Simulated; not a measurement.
# Nd, a composed functional: a self-consistent calculation at fixed positions

Program: an electronic-structure code (development build), plane waves with its own PAW datasets. The cell is a known structure type with other elements put in, at an estimated volume. It was generated, and needn't be a real material.

## Input

Lengths are in Å, energies in eV and positions fractional. Keys for the starting density, mixing and convergence are left out.

```yaml
crystal:
  lattice:
    - [0.0, 2.499421, 2.499421]
    - [2.499421, 0.0, 2.499421]
    - [2.499421, 2.499421, 0.0]
  atoms:
    - { symbol: Nd, position: [0.0, 0.0, 0.0], spin: 3.0 }
kpoints:
  mp_grid: { grid: [4, 4, 4], shift: [0, 0, 0] }
magnetization:
  spin_polarized: true
scf:
  occupations: { method: fermi_dirac }
hamiltonian:
  pseudopotentials: { kind: paw }
  xc: { preset: r2scan0, exx: 0.269 }
basis:
  ecutwfc: 500
```

## Result

The hybrid ran on the mesh above. Its free energy and density were then corrected to a 6×6×6 mesh, by adding the change that an r2SCAN run showed between the two meshes.

- Free energy: -7343.4766 eV per cell, -7343.4766 eV per atom (its zero depends on the PAW datasets)
- Valence electrons: 14
- Spin: collinear
- Total spin moment of the cell: about 4.1 μB

Electrons near each atom are the smooth valence density's integral over a sphere (radii in Å: Nd 1.40). The spheres may overlap, only waves up to 11 Å⁻¹ are summed, and the values aren't ionic charges. The spin moments are the program's own, from other spheres that don't overlap.

| Atom | Electrons | Spin moment, μB |
|---|---|---|
| Nd 1 | 11.56 | 3.82 |

Long-wave Fourier components of the smooth valence density, as its integral over the cell times exp(-iG·r), in electrons:

| h k l | d, Å | Re | Im |
|---|---|---|---|
| 0 0 1 | 2.886 | 6.08 | 0.00 |
| 0 1 0 | 2.886 | 6.08 | 0.00 |
| 1 0 0 | 2.886 | 6.08 | 0.00 |
| 1 1 1 | 2.886 | 6.08 | 0.00 |
| 0 1 1 | 2.499 | 5.02 | 0.00 |
| 1 0 1 | 2.499 | 5.02 | 0.00 |
| 1 1 0 | 2.499 | 5.02 | 0.00 |
| 0 1 -1 | 1.767 | 2.18 | 0.00 |
| 1 0 -1 | 1.767 | 2.18 | 0.00 |
| 1 1 2 | 1.767 | 2.18 | 0.00 |
| 1 2 1 | 1.767 | 2.18 | 0.00 |
| 1 -1 0 | 1.767 | 2.18 | 0.00 |
| 2 1 1 | 1.767 | 2.18 | 0.00 |
| 0 1 2 | 1.507 | 1.02 | 0.00 |

A later search on this cell and these settings reached a lower state, so the state above isn't the ground state. A hybrid can settle in a wrong state on a partly filled d or f shell, so these values are doubtful.
